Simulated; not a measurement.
# O6Tl6F2C2, r2SCAN: a self-consistent calculation at fixed positions

Program: an electronic-structure code (development build), plane waves with its own PAW datasets. The cell matches entry 2106817 of the Crystallography Open Database, at 1.009 times its volume per atom.

## Input

Lengths are in Å, energies in eV and positions fractional. Keys for the starting density, mixing and convergence are left out.

```yaml
crystal:
  lattice:
    - [3.817904, 6.433868, 0.0]
    - [-3.714596, 6.433868, 0.0]
    - [0.0, 0.0, 6.087183]
  atoms:
    - { symbol: O, position: [0.6764, 0.5051, 0.25] }
    - { symbol: O, position: [0.3236, 0.4949, 0.75] }
    - { symbol: O, position: [0.8114, 0.1746, 0.25] }
    - { symbol: O, position: [0.1886, 0.8254, 0.75] }
    - { symbol: O, position: [0.0142, 0.3028, 0.25] }
    - { symbol: O, position: [0.9858, 0.6972, 0.75] }
    - { symbol: Tl, position: [0.25, 0.908, 0.25] }
    - { symbol: Tl, position: [0.75, 0.092, 0.75] }
    - { symbol: Tl, position: [0.8417, 0.7471, 0.25] }
    - { symbol: Tl, position: [0.1583, 0.2529, 0.75] }
    - { symbol: F, position: [0.5, 0.0, 0.0] }
    - { symbol: F, position: [0.5, 0.0, 0.5] }
    - { symbol: C, position: [0.8303, 0.3271, 0.25] }
    - { symbol: C, position: [0.1697, 0.6729, 0.75] }
    - { symbol: Tl, position: [0.4074, 0.3437, 0.25] }
    - { symbol: Tl, position: [0.5926, 0.6563, 0.75] }
kpoints:
  mp_grid: { grid: [3, 3, 3], shift: [0.5, 0.5, 0.0] }
magnetization:
  spin_polarized: false
scf:
  occupations: { method: fermi_dirac, width: 0.0159 }
  lower_state_search: "off"
hamiltonian:
  pseudopotentials: { kind: paw }
  xc: r2scan
basis:
  ecutwfc: 500
```

## Result

- Free energy: -74286.0880 eV per cell, -4642.8805 eV per atom (its zero depends on the PAW datasets)
- Energy extrapolated to zero smearing: -74286.0880 eV per cell
- Valence electrons: 136
- k-points at the start of the run: 10
- Spin: not polarised

Electrons near each atom are the smooth valence density's integral over a sphere (radii in Å: O 0.95, Tl 1.40, F 0.96, C 1.06). The spheres may overlap, only waves up to 11 Å⁻¹ are summed, and the values aren't ionic charges.

| Atom | Electrons |
|---|---|
| O 1 | 5.99 |
| O 2 | 5.99 |
| O 3 | 6.08 |
| O 4 | 6.08 |
| O 5 | 5.94 |
| O 6 | 5.94 |
| Tl 7 | 11.13 |
| Tl 8 | 11.13 |
| Tl 9 | 11.13 |
| Tl 10 | 11.13 |
| F 11 | 6.67 |
| F 12 | 6.67 |
| C 13 | 6.39 |
| C 14 | 6.39 |
| Tl 15 | 11.13 |
| Tl 16 | 11.13 |

Long-wave Fourier components of the smooth valence density, as its integral over the cell times exp(-iG·r), in electrons:

| h k l | d, Å | Re | Im |
|---|---|---|---|
| 1 0 0 | 6.523 | -6.03 | 0.00 |
| 0 1 0 | 6.478 | 6.20 | 0.00 |
| 1 1 0 | 6.434 | -4.83 | 0.00 |
| 1 0 1 | 4.450 | 9.94 | 0.00 |
| 1 0 -1 | 4.450 | -9.94 | 0.00 |
| 0 1 1 | 4.436 | -10.7 | 0.00 |
| 0 1 -1 | 4.436 | 10.7 | 0.00 |
| 1 1 1 | 4.422 | -10.1 | 0.00 |
| 1 1 -1 | 4.422 | 10.1 | 0.00 |
| 1 -1 0 | 3.766 | -0.95 | 0.00 |
| 2 1 0 | 3.740 | 1.12 | 0.00 |
| 1 2 0 | 3.715 | -2.24 | 0.00 |
| 2 0 0 | 3.262 | -9.02 | 0.00 |
| 0 2 0 | 3.239 | -9.02 | 0.00 |

This state isn't known to be the ground state.
